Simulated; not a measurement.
# Sb4Se4I4, PBE: a self-consistent calculation at fixed positions

Program: an electronic-structure code (development build), plane waves with its own PAW datasets. The cell is disordered. It was generated, and needn't be a real material.

## Input

Lengths are in Å, energies in eV and positions fractional. Keys for the starting density, mixing and convergence are left out.

```yaml
crystal:
  lattice:
    - [7.344915, -0.424927, -1.607248]
    - [-0.057017, 7.517936, -0.107014]
    - [0.655878, 0.084898, 7.350045]
  atoms:
    - { symbol: Sb, position: [0.795957, 0.993611, 0.125883] }
    - { symbol: Sb, position: [0.916072, 0.575632, 0.076022] }
    - { symbol: Sb, position: [0.003719, 0.89667, 0.761706] }
    - { symbol: Sb, position: [0.440493, 0.208085, 0.754598] }
    - { symbol: Se, position: [0.37931, 0.885775, 0.027512] }
    - { symbol: Se, position: [0.755822, 0.15838, 0.51761] }
    - { symbol: Se, position: [0.145838, 0.216158, 0.03412] }
    - { symbol: Se, position: [0.22532, 0.550492, 0.819809] }
    - { symbol: I, position: [0.260825, 0.913275, 0.425202] }
    - { symbol: I, position: [0.596365, 0.693575, 0.6911] }
    - { symbol: I, position: [0.124872, 0.35981, 0.434493] }
    - { symbol: I, position: [0.539345, 0.374331, 0.192663] }
kpoints:
  mp_grid: { grid: [3, 3, 3], shift: [0.0, 0.5, 0.5] }
magnetization:
  spin_polarized: false
scf:
  occupations: { method: fermi_dirac }
  lower_state_search: "off"
hamiltonian:
  pseudopotentials: { kind: paw }
  xc: pbe
basis:
  ecutwfc: 420
```

## Result

- Free energy: -77861.9013 eV per cell, -6488.4918 eV per atom (its zero depends on the PAW datasets)
- Energy extrapolated to zero smearing: -77861.7351 eV per cell
- Valence electrons: 192
- k-points at the start of the run: 14
- Spin: not polarised

Electrons near each atom are the smooth valence density's integral over a sphere (radii in Å: Sb 1.40, Se 1.40, I 1.40). The spheres may overlap, only waves up to 11 Å⁻¹ are summed, and the values aren't ionic charges.

| Atom | Electrons |
|---|---|
| Sb 1 | 12.76 |
| Sb 2 | 12.74 |
| Sb 3 | 12.76 |
| Sb 4 | 12.70 |
| Se 5 | 14.66 |
| Se 6 | 14.67 |
| Se 7 | 14.68 |
| Se 8 | 14.66 |
| I 9 | 14.98 |
| I 10 | 14.98 |
| I 11 | 14.97 |
| I 12 | 14.98 |

Long-wave Fourier components of the smooth valence density, as its integral over the cell times exp(-iG·r), in electrons:

| h k l | d, Å | Re | Im |
|---|---|---|---|
| 0 1 0 | 7.505 | 11.2 | -11.1 |
| 1 0 0 | 7.456 | -0.34 | -21.1 |
| 0 0 1 | 7.320 | 15.3 | 7.22 |
| 1 0 -1 | 5.590 | -5.98 | -0.11 |
| 1 -1 0 | 5.460 | 1.21 | 5.79 |
| 0 1 -1 | 5.269 | 14.9 | 11.3 |
| 0 1 1 | 5.211 | -23.6 | 8.21 |
| 1 1 0 | 5.133 | -1.55 | 4.13 |
| 1 0 1 | 4.920 | 10.0 | -12.3 |
| 1 -1 -1 | 4.566 | 15.0 | -18.7 |
| 1 1 -1 | 4.404 | -3.18 | 2.73 |
| 1 -1 1 | 4.209 | 2.62 | 1.47 |
| 1 1 1 | 4.027 | -27.3 | 1.93 |
| 0 2 0 | 3.752 | -0.34 | 12.1 |

This state isn't known to be the ground state.
